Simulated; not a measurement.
# CuCoP2O7, a composed functional +U: a self-consistent calculation at fixed positions

Program: an electronic-structure code (development build), plane waves with its own PAW datasets. The cell is strained, with displaced atoms. It was generated, and needn't be a real material.

## Input

Lengths are in Å, energies in eV and positions fractional. Keys for the starting density, mixing and convergence are left out.

```yaml
crystal:
  lattice:
    - [1.647645, -4.152448, -0.13328]
    - [2.697297, 2.283212, 4.136466]
    - [-2.693798, -2.025256, 4.019834]
  atoms:
    - { symbol: Cu, position: [0.731794, 0.919991, 0.539084], spin: 1.0 }
    - { symbol: Co, position: [0.718463, 0.271573, 0.920576], spin: 3.0 }
    - { symbol: P, position: [0.322604, 0.41021, 0.420022] }
    - { symbol: P, position: [0.119636, 0.805679, 0.031836] }
    - { symbol: O, position: [0.992724, 0.270082, 0.610853] }
    - { symbol: O, position: [0.451908, 0.252029, 0.277086] }
    - { symbol: O, position: [0.515414, 0.539287, 0.560131] }
    - { symbol: O, position: [0.243462, 0.533849, 0.154099] }
    - { symbol: O, position: [0.44605, 0.003775, 0.842618] }
    - { symbol: O, position: [0.971567, 0.663766, 0.857749] }
    - { symbol: O, position: [0.956062, 0.98572, 0.154293] }
  symmetry: { detect: false, time_reversal: true }
kpoints:
  mp_grid: { grid: [4, 4, 4], shift: [0.0, 0.5, 0.5] }
magnetization:
  spin_polarized: true
scf:
  occupations: { method: fermi_dirac }
  lower_state_search: "off"
hamiltonian:
  pseudopotentials: { kind: paw }
  xc:
    exchange: { pbe: { weight: 1.0, kappa: 1.014, mu: 0.2254 } }
    correlation: { pbe: 1.0 }
  hubbard:
    projectors: all-electron-ortho-atomic
    sites:
      - { species: Co, l: d, u_eff: 6.5 }
      - { species: Cu, l: d, u_eff: 1.05 }
basis:
  ecutwfc: 420
```

## Result

- Free energy: -17251.5825 eV per cell, -1568.3257 eV per atom (its zero depends on the PAW datasets)
- Energy extrapolated to zero smearing: -17251.5728 eV per cell
- Valence electrons: 88
- k-points at the start of the run: 32
- Spin: collinear
- Total spin moment of the cell: about 2.0 μB

Electrons near each atom are the smooth valence density's integral over a sphere (radii in Å: Cu 1.40, Co 1.39, P 1.39, O 0.95). The spheres may overlap, only waves up to 11 Å⁻¹ are summed, and the values aren't ionic charges. The spin moments are the program's own, from other spheres that don't overlap.

| Atom | Electrons | Spin moment, μB |
|---|---|---|
| Cu 1 | 18.35 | -0.61 |
| Co 2 | 16.76 | 2.46 |
| P 3 | 11.23 | 0.00 |
| P 4 | 9.04 | 0.00 |
| O 5 | 5.90 | -0.07 |
| O 6 | 6.10 | 0.00 |
| O 7 | 6.10 | -0.04 |
| O 8 | 5.94 | 0.00 |
| O 9 | 5.86 | -0.04 |
| O 10 | 6.03 | 0.01 |
| O 11 | 5.88 | -0.04 |

Long-wave Fourier components of the smooth valence density, as its integral over the cell times exp(-iG·r), in electrons:

| h k l | d, Å | Re | Im |
|---|---|---|---|
| 0 1 0 | 5.180 | 7.90 | -8.74 |
| 0 0 1 | 5.076 | -0.67 | 9.08 |
| 1 0 0 | 4.268 | -3.46 | 20.4 |
| 0 1 1 | 4.072 | -6.08 | -5.51 |
| 1 -1 0 | 3.818 | -2.90 | 9.30 |
| 1 0 1 | 3.629 | -8.55 | -5.45 |
| 0 1 -1 | 3.300 | -6.47 | -11.9 |
| 1 -1 1 | 3.080 | -22.6 | -35.6 |
| 1 -1 -1 | 3.024 | -23.0 | -9.98 |
| 1 0 -1 | 2.995 | 19.4 | -5.91 |
| 1 1 0 | 2.940 | 5.31 | 20.9 |
| 1 1 1 | 2.875 | 23.6 | -5.97 |
| 0 2 0 | 2.590 | 1.18 | 10.6 |
| 0 0 2 | 2.538 | 14.0 | -1.34 |

This state isn't known to be the ground state.
